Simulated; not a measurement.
# B8Os6Bi2, PBE: a self-consistent calculation at fixed positions

Program: an electronic-structure code (development build), plane waves with its own PAW datasets. The cell is a known structure type with other elements put in, at an estimated volume. It was generated, and needn't be a real material.

## Input

Lengths are in Å, energies in eV and positions fractional. Keys for the starting density, mixing and convergence are left out.

```yaml
crystal:
  lattice:
    - [3.07527, 0.0, 0.0]
    - [1.537635, -6.148351, 0.0]
    - [0.0, 0.0, -10.234917]
  atoms:
    - { symbol: B, position: [0.646, 0.708, 0.75] }
    - { symbol: B, position: [0.354, 0.292, 0.25] }
    - { symbol: Os, position: [0.2014, 0.5972, 0.3918] }
    - { symbol: Os, position: [0.7986, 0.4028, 0.8918] }
    - { symbol: Os, position: [0.7986, 0.4028, 0.6082] }
    - { symbol: Os, position: [0.2014, 0.5972, 0.1082] }
    - { symbol: B, position: [0.368, 0.264, 0.75] }
    - { symbol: B, position: [0.632, 0.736, 0.25] }
    - { symbol: Bi, position: [0.5, 0.0, 0.0] }
    - { symbol: Bi, position: [0.5, 0.0, 0.5] }
    - { symbol: B, position: [0.153, 0.694, 0.892] }
    - { symbol: B, position: [0.847, 0.306, 0.392] }
    - { symbol: B, position: [0.847, 0.306, 0.108] }
    - { symbol: B, position: [0.153, 0.694, 0.608] }
    - { symbol: Os, position: [0.0106, 0.9788, 0.75] }
    - { symbol: Os, position: [0.9894, 0.0212, 0.25] }
kpoints:
  mp_grid: { grid: [6, 3, 2], shift: [0.0, 0.5, 0.0] }
magnetization:
  spin_polarized: false
scf:
  occupations: { method: fermi_dirac }
  lower_state_search: "off"
hamiltonian:
  pseudopotentials: { kind: paw }
  xc: pbe
basis:
  ecutwfc: 420
```

## Result

- Free energy: -94343.7644 eV per cell, -5896.4853 eV per atom (its zero depends on the PAW datasets)
- Energy extrapolated to zero smearing: -94343.6897 eV per cell
- Valence electrons: 150
- k-points at the start of the run: 20
- Spin: not polarised

Electrons near each atom are the smooth valence density's integral over a sphere (radii in Å: B 1.15, Os 1.40, Bi 1.40). The spheres may overlap, only waves up to 11 Å⁻¹ are summed, and the values aren't ionic charges.

| Atom | Electrons |
|---|---|
| B 1 | 2.90 |
| B 2 | 2.90 |
| Os 3 | 14.96 |
| Os 4 | 14.96 |
| Os 5 | 14.96 |
| Os 6 | 14.96 |
| B 7 | 2.99 |
| B 8 | 2.99 |
| Bi 9 | 12.94 |
| Bi 10 | 12.94 |
| B 11 | 2.87 |
| B 12 | 2.87 |
| B 13 | 2.87 |
| B 14 | 2.87 |
| Os 15 | 15.12 |
| Os 16 | 15.12 |

Long-wave Fourier components of the smooth valence density, as its integral over the cell times exp(-iG·r), in electrons:

| h k l | d, Å | Re | Im |
|---|---|---|---|
| 0 1 0 | 6.148 | 2.04 | 0.00 |
| 0 1 1 | 5.271 | 10.2 | 0.00 |
| 0 1 -1 | 5.271 | -10.2 | 0.00 |
| 0 0 2 | 5.117 | 1.05 | 0.00 |
| 0 1 2 | 3.933 | -9.47 | 0.00 |
| 0 1 -2 | 3.933 | -9.47 | 0.00 |
| 0 2 0 | 3.074 | 37.4 | 0.00 |
| 1 0 0 | 2.983 | 12.9 | 0.00 |
| 1 1 0 | 2.983 | 12.9 | 0.00 |
| 0 1 3 | 2.983 | 16.3 | 0.00 |
| 0 1 -3 | 2.983 | -16.3 | 0.00 |
| 0 2 1 | 2.944 | -22.8 | 0.00 |
| 0 2 -1 | 2.944 | 22.8 | 0.00 |
| 1 0 1 | 2.864 | -17.0 | 0.00 |

This state isn't known to be the ground state.
